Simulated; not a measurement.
# Gd2Sb4Nd2, PBE: a self-consistent calculation at fixed positions

Program: an electronic-structure code (development build), plane waves with its own PAW datasets. The cell is a known structure type with other elements put in, at an estimated volume. It was generated, and needn't be a real material.

## Input

Lengths are in Å, energies in eV and positions fractional. Keys for the starting density, mixing and convergence are left out.

```yaml
crystal:
  lattice:
    - [4.803871, 0.0, 0.0]
    - [2.401935, -10.063834, 0.0]
    - [0.0, 0.0, -4.736259]
  atoms:
    - { symbol: Gd, position: [0.416, 0.168, 0.5] }
    - { symbol: Gd, position: [0.584, 0.832, 0.5] }
    - { symbol: Sb, position: [0.0, 0.0, 0.5] }
    - { symbol: Nd, position: [0.136, 0.728, 0.0] }
    - { symbol: Nd, position: [0.864, 0.272, 0.0] }
    - { symbol: Sb, position: [0.288, 0.424, 0.5] }
    - { symbol: Sb, position: [0.712, 0.576, 0.5] }
    - { symbol: Sb, position: [0.5, 0.0, 0.0] }
kpoints:
  mp_grid: { grid: [4, 2, 4], shift: [0.5, 0.5, 0.0] }
magnetization:
  spin_polarized: false
scf:
  occupations: { method: cold, width: 0.0541 }
  lower_state_search: "off"
hamiltonian:
  pseudopotentials: { kind: paw }
  xc: pbe
basis:
  ecutwfc: 420
```

## Result

- Free energy: -59247.5769 eV per cell, -7405.9471 eV per atom (its zero depends on the PAW datasets)
- Energy extrapolated to zero smearing: -59247.5654 eV per cell
- Valence electrons: 124
- k-points at the start of the run: 12
- Spin: not polarised

Electrons near each atom are the smooth valence density's integral over a sphere (radii in Å: Gd 1.40, Sb 1.40, Nd 1.40). The spheres may overlap, only waves up to 11 Å⁻¹ are summed, and the values aren't ionic charges.

| Atom | Electrons |
|---|---|
| Gd 1 | 16.25 |
| Gd 2 | 16.25 |
| Sb 3 | 13.28 |
| Nd 4 | 11.48 |
| Nd 5 | 11.48 |
| Sb 6 | 13.28 |
| Sb 7 | 13.28 |
| Sb 8 | 13.30 |

Long-wave Fourier components of the smooth valence density, as its integral over the cell times exp(-iG·r), in electrons:

| h k l | d, Å | Re | Im |
|---|---|---|---|
| 0 1 0 | 10.064 | 16.4 | 0.00 |
| 0 2 0 | 5.032 | 3.59 | 0.00 |
| 0 0 1 | 4.736 | -32.3 | 0.00 |
| 1 1 0 | 4.673 | -17.0 | 0.00 |
| 1 0 0 | 4.673 | -17.0 | 0.00 |
| 0 1 1 | 4.285 | 4.26 | 0.00 |
| 0 1 -1 | 4.285 | 4.26 | 0.00 |
| 1 2 0 | 3.906 | 0.09 | 0.00 |
| 1 -1 0 | 3.906 | 0.09 | 0.00 |
| 0 2 1 | 3.449 | -14.0 | 0.00 |
| 0 2 -1 | 3.449 | -14.0 | 0.00 |
| 0 3 0 | 3.355 | -0.16 | 0.00 |
| 1 0 1 | 3.326 | 14.7 | 0.00 |
| 1 0 -1 | 3.326 | 14.7 | 0.00 |

A later search on this cell and these settings reached a state 1.1 meV per atom lower, so the state above isn't the ground state.
